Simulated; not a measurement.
# Ca3Li3Pb3, PBE: a self-consistent calculation at fixed positions

Program: an electronic-structure code (development build), plane waves with its own PAW datasets. The cell is strained, with displaced atoms. It was generated, and needn't be a real material.

## Input

Lengths are in Å, energies in eV and positions fractional. Keys for the starting density, mixing and convergence are left out.

```yaml
crystal:
  lattice:
    - [2.470766, 4.278602, 0.003824]
    - [-2.465505, 4.275564, 0.000565]
    - [0.007259, 0.005645, 10.998228]
  atoms:
    - { symbol: Ca, position: [0.025265, 0.994626, 0.342736] }
    - { symbol: Ca, position: [0.01673, 0.939974, 0.681948] }
    - { symbol: Ca, position: [0.030994, 0.001363, 0.995094] }
    - { symbol: Li, position: [0.723972, 0.682246, 0.21334] }
    - { symbol: Li, position: [0.709129, 0.613403, 0.784556] }
    - { symbol: Li, position: [0.264881, 0.238247, 0.512594] }
    - { symbol: Pb, position: [0.358132, 0.269883, 0.169371] }
    - { symbol: Pb, position: [0.362663, 0.307908, 0.843085] }
    - { symbol: Pb, position: [0.628521, 0.685289, 0.518962] }
kpoints:
  mp_grid: { grid: [4, 4, 2], shift: [0.0, 0.0, 0.5] }
magnetization:
  spin_polarized: false
scf:
  occupations: { method: fermi_dirac }
  lower_state_search: "off"
hamiltonian:
  pseudopotentials: { kind: paw }
  xc: pbe
basis:
  ecutwfc: 420
```

## Result

- Free energy: -41787.0463 eV per cell, -4643.0051 eV per atom (its zero depends on the PAW datasets)
- Energy extrapolated to zero smearing: -41786.9931 eV per cell
- Valence electrons: 81
- k-points at the start of the run: 16
- Spin: not polarised

Electrons near each atom are the smooth valence density's integral over a sphere (radii in Å: Ca 1.40, Li 1.40, Pb 1.40). The spheres may overlap, only waves up to 11 Å⁻¹ are summed, and the values aren't ionic charges.

| Atom | Electrons |
|---|---|
| Ca 1 | 8.42 |
| Ca 2 | 8.47 |
| Ca 3 | 8.40 |
| Li 4 | 2.73 |
| Li 5 | 2.72 |
| Li 6 | 2.86 |
| Pb 7 | 12.13 |
| Pb 8 | 12.15 |
| Pb 9 | 12.20 |

Long-wave Fourier components of the smooth valence density, as its integral over the cell times exp(-iG·r), in electrons:

| h k l | d, Å | Re | Im |
|---|---|---|---|
| 0 0 1 | 10.998 | -0.67 | 2.28 |
| 0 0 2 | 5.499 | -1.86 | -0.53 |
| 1 0 0 | 4.278 | 0.06 | -9.29 |
| 1 1 0 | 4.277 | 0.04 | 3.16 |
| 0 1 0 | 4.273 | 9.57 | -6.04 |
| 1 0 1 | 3.989 | -0.89 | -12.1 |
| 1 1 1 | 3.988 | -1.84 | 17.2 |
| 1 1 -1 | 3.985 | 1.22 | 11.8 |
| 1 0 -1 | 3.985 | 1.70 | -11.8 |
| 0 1 -1 | 3.984 | 4.34 | -14.1 |
| 0 1 1 | 3.982 | -2.27 | -19.4 |
| 0 0 3 | 3.666 | -12.2 | 3.35 |
| 1 0 2 | 3.379 | 1.44 | 8.15 |
| 1 1 2 | 3.378 | 0.25 | -8.87 |

This state isn't known to be the ground state.
